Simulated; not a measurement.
# V2Co4O8, a composed functional: a self-consistent calculation at fixed positions

Program: an electronic-structure code (development build), plane waves with its own PAW datasets. The cell is a known structure type with other elements put in, at an estimated volume. It was generated, and needn't be a real material.

## Input

Lengths are in Å, energies in eV and positions fractional. Keys for the starting density, mixing and convergence are left out.

```yaml
crystal:
  lattice:
    - [0.0, 3.85812054, 3.85812054]
    - [3.85812054, 0.0, 3.85812054]
    - [3.85812054, 3.85812054, 0.0]
  atoms:
    - { symbol: V, position: [0.125, 0.125, 0.125] }
    - { symbol: V, position: [0.875, 0.875, 0.875] }
    - { symbol: Co, position: [0.5, 0.5, 0.5] }
    - { symbol: Co, position: [0.0, 0.5, 0.5] }
    - { symbol: Co, position: [0.5, 0.5, 0.0] }
    - { symbol: Co, position: [0.5, 0.0, 0.5] }
    - { symbol: O, position: [0.2634, 0.2634, 0.2634] }
    - { symbol: O, position: [0.2902, 0.7366, 0.7366] }
    - { symbol: O, position: [0.2634, 0.2634, 0.7098] }
    - { symbol: O, position: [0.7366, 0.2902, 0.7366] }
    - { symbol: O, position: [0.7098, 0.2634, 0.2634] }
    - { symbol: O, position: [0.7366, 0.7366, 0.7366] }
    - { symbol: O, position: [0.2634, 0.7098, 0.2634] }
    - { symbol: O, position: [0.7366, 0.7366, 0.2902] }
kpoints:
  mp_grid: { grid: [4, 4, 4], shift: [0.0, 0.0, 0.0] }
magnetization:
  spin_polarized: false
scf:
  occupations: { method: fermi_dirac, width: 0.1316 }
  lower_state_search: "off"
hamiltonian:
  pseudopotentials: { kind: paw }
  xc: { exchange: slater, correlation: pbe }
basis:
  ecutwfc: 420
```

## Result

- Free energy: -30186.7244 eV per cell, -2156.1946 eV per atom (its zero depends on the PAW datasets)
- Energy extrapolated to zero smearing: -30186.3644 eV per cell
- Valence electrons: 142
- k-points at the start of the run: 8
- Spin: not polarised

Electrons near each atom are the smooth valence density's integral over a sphere (radii in Å: V 1.40, Co 1.39, O 0.95). The spheres may overlap, only waves up to 11 Å⁻¹ are summed, and the values aren't ionic charges.

| Atom | Electrons |
|---|---|
| V 1 | 13.51 |
| V 2 | 13.51 |
| Co 3 | 19.12 |
| Co 4 | 19.12 |
| Co 5 | 19.12 |
| Co 6 | 19.12 |
| O 7 | 5.83 |
| O 8 | 5.83 |
| O 9 | 5.83 |
| O 10 | 5.83 |
| O 11 | 5.83 |
| O 12 | 5.83 |
| O 13 | 5.83 |
| O 14 | 5.83 |

Long-wave Fourier components of the smooth valence density, as its integral over the cell times exp(-iG·r), in electrons:

| h k l | d, Å | Re | Im |
|---|---|---|---|
| 0 1 0 | 4.455 | -19.8 | 0.00 |
| 1 0 0 | 4.455 | -19.8 | 0.00 |
| 1 1 1 | 4.455 | 19.8 | 0.00 |
| 0 0 1 | 4.455 | -19.8 | 0.00 |
| 0 1 -1 | 2.728 | 16.3 | 0.00 |
| 1 0 -1 | 2.728 | 16.3 | 0.00 |
| 1 1 2 | 2.728 | -16.3 | 0.00 |
| 1 2 1 | 2.728 | -16.3 | 0.00 |
| 1 -1 0 | 2.728 | 16.3 | 0.00 |
| 2 1 1 | 2.728 | -16.3 | 0.00 |
| 0 1 2 | 2.326 | -29.9 | 0.00 |
| 0 2 1 | 2.326 | -29.9 | 0.00 |
| 1 0 2 | 2.326 | -29.9 | 0.00 |
| 1 2 0 | 2.326 | -29.9 | 0.00 |

This state isn't known to be the ground state.
